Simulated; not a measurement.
# Li6Tb2Cd4, PBE: a self-consistent calculation at fixed positions

Program: an electronic-structure code (development build), plane waves with its own PAW datasets. The cell is a known structure type with other elements put in, at an estimated volume. It was generated, and needn't be a real material.

## Input

Lengths are in Å, energies in eV and positions fractional. Keys for the starting density, mixing and convergence are left out.

```yaml
crystal:
  lattice:
    - [2.24034452, 3.88039276, 0.0]
    - [6.72103153, -3.88039276, 0.0]
    - [0.0, 0.0, 7.09368609]
  atoms:
    - { symbol: Li, position: [0.0, 0.3333, 0.647] }
    - { symbol: Li, position: [0.5, 0.8333, 0.647] }
    - { symbol: Li, position: [0.0, 0.6667, 0.353] }
    - { symbol: Li, position: [0.5, 0.1667, 0.353] }
    - { symbol: Li, position: [0.0, 0.0, 0.5] }
    - { symbol: Li, position: [0.5, 0.5, 0.5] }
    - { symbol: Tb, position: [0.0, 0.0, 0.0], spin: 6.0 }
    - { symbol: Tb, position: [0.5, 0.5, 0.0], spin: 6.0 }
    - { symbol: Cd, position: [0.0, 0.3333, 0.24492] }
    - { symbol: Cd, position: [0.5, 0.8333, 0.24492] }
    - { symbol: Cd, position: [0.0, 0.6667, 0.75508] }
    - { symbol: Cd, position: [0.5, 0.1667, 0.75508] }
kpoints:
  mp_grid: { grid: [4, 3, 3], shift: [0.0, 0.5, 0.0] }
magnetization:
  spin_polarized: true
scf:
  occupations: { method: methfessel_paxton, width: 0.0443 }
hamiltonian:
  pseudopotentials: { kind: paw }
  xc: pbe
basis:
  ecutwfc: 420
```

## Result

- Free energy: -54134.7754 eV per cell, -4511.2313 eV per atom (its zero depends on the PAW datasets)
- Energy extrapolated to zero smearing: -54134.7750 eV per cell
- Valence electrons: 136
- k-points at the start of the run: 19 (the crystal's symmetry wasn't imposed)
- Spin: collinear
- Total spin moment of the cell: about 12.7 μB

Electrons near each atom are the smooth valence density's integral over a sphere (radii in Å: Li 1.40, Tb 1.40, Cd 1.40). The spheres may overlap, only waves up to 11 Å⁻¹ are summed, and the values aren't ionic charges. The spin moments are the program's own, from other spheres that don't overlap.

| Atom | Electrons | Spin moment, μB |
|---|---|---|
| Li 1 | 2.77 | 0.01 |
| Li 2 | 2.77 | 0.01 |
| Li 3 | 2.77 | 0.01 |
| Li 4 | 2.77 | 0.01 |
| Li 5 | 2.63 | 0.03 |
| Li 6 | 2.63 | 0.03 |
| Tb 7 | 16.68 | 5.89 |
| Tb 8 | 16.68 | 5.89 |
| Cd 9 | 18.85 | 0.02 |
| Cd 10 | 18.85 | 0.02 |
| Cd 11 | 18.85 | 0.02 |
| Cd 12 | 18.85 | 0.02 |

Long-wave Fourier components of the smooth valence density, as its integral over the cell times exp(-iG·r), in electrons:

| h k l | d, Å | Re | Im |
|---|---|---|---|
| 0 0 1 | 7.094 | 24.6 | 0.00 |
| 1 -1 0 | 3.880 | -3.91 | 0.00 |
| 1 1 0 | 3.880 | -3.91 | 0.00 |
| 0 2 0 | 3.880 | -3.96 | 0.00 |
| 0 0 2 | 3.547 | -31.8 | 0.00 |
| 1 -1 1 | 3.404 | 67.4 | 0.00 |
| 1 -1 -1 | 3.404 | -22.2 | 0.00 |
| 1 1 1 | 3.404 | -22.2 | 0.00 |
| 1 1 -1 | 3.404 | 67.4 | 0.00 |
| 0 2 1 | 3.404 | 67.3 | 0.00 |
| 0 2 -1 | 3.404 | -22.2 | 0.00 |
| 1 -1 2 | 2.618 | 57.4 | 0.00 |
| 1 -1 -2 | 2.618 | 40.7 | 0.00 |
| 1 1 2 | 2.618 | 40.7 | 0.00 |

This state isn't known to be the ground state. An open f shell has many self-consistent states, and a run often ends in a higher one.
